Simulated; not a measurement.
# Li4Sn2Cu2, PBE: a self-consistent calculation at fixed positions

Program: an electronic-structure code (development build), plane waves with its own PAW datasets. The cell is a crystal's, with a point defect. It was generated, and needn't be a real material.

## Input

Lengths are in Å, energies in eV and positions fractional. Keys for the starting density, mixing and convergence are left out.

```yaml
crystal:
  lattice:
    - [-3.155586, 6.189062, 3.134109]
    - [3.144862, 0.0091, 3.105185]
    - [3.175205, 3.114962, -0.021243]
  atoms:
    - { symbol: Li, position: [0.259622, 0.686608, 0.567425] }
    - { symbol: Li, position: [0.782933, 0.280055, 0.428621] }
    - { symbol: Sn, position: [0.018623, 0.012445, 0.084802] }
    - { symbol: Sn, position: [0.479574, 0.623352, 0.978355] }
    - { symbol: Cu, position: [0.380111, 0.108835, 0.753371] }
    - { symbol: Li, position: [0.862511, 0.625089, 0.743203] }
    - { symbol: Li, position: [0.118572, 0.427257, 0.240158] }
    - { symbol: Cu, position: [0.654794, 0.850637, 0.272805] }
kpoints:
  mp_grid: { grid: [3, 5, 5], shift: [0.5, 0.0, 0.0] }
magnetization:
  spin_polarized: false
scf:
  occupations: { method: fermi_dirac }
  lower_state_search: "off"
hamiltonian:
  pseudopotentials: { kind: paw }
  xc: pbe
basis:
  ecutwfc: 420
```

## Result

- Free energy: -26117.3835 eV per cell, -3264.6729 eV per atom (its zero depends on the PAW datasets)
- Energy extrapolated to zero smearing: -26117.3425 eV per cell
- Valence electrons: 78
- k-points at the start of the run: 38
- Spin: not polarised

Electrons near each atom are the smooth valence density's integral over a sphere (radii in Å: Li 1.40, Sn 1.40, Cu 1.40). The spheres may overlap, only waves up to 11 Å⁻¹ are summed, and the values aren't ionic charges.

| Atom | Electrons |
|---|---|
| Li 1 | 2.90 |
| Li 2 | 2.88 |
| Sn 3 | 12.48 |
| Sn 4 | 12.63 |
| Cu 5 | 18.86 |
| Li 6 | 2.97 |
| Li 7 | 3.14 |
| Cu 8 | 18.49 |

Long-wave Fourier components of the smooth valence density, as the integral over the cell of the density times exp(-iG·r), in electrons:

| h k l | d, Å | Re | Im |
|---|---|---|---|
| 1 0 0 | 7.229 | -19.2 | -0.34 |
| 0 1 1 | 3.799 | 18.8 | 1.40 |
| 1 0 1 | 3.764 | 21.8 | -13.8 |
| 0 1 0 | 3.756 | 19.8 | 9.26 |
| 0 0 1 | 3.639 | 11.9 | -3.46 |
| 2 0 0 | 3.614 | 9.50 | 2.31 |
| 1 1 1 | 3.607 | 15.4 | -11.1 |
| 1 -1 0 | 3.593 | 13.8 | 7.08 |
| 1 -1 -1 | 3.163 | -15.9 | 13.0 |
| 1 1 0 | 3.123 | -14.8 | -6.98 |
| 2 0 1 | 3.102 | -14.0 | 4.40 |
| 1 0 -1 | 2.902 | -20.4 | 4.12 |
| 2 -1 0 | 2.859 | -15.6 | 0.55 |
| 2 1 1 | 2.854 | -22.3 | 1.13 |

This state isn't known to be the ground state.
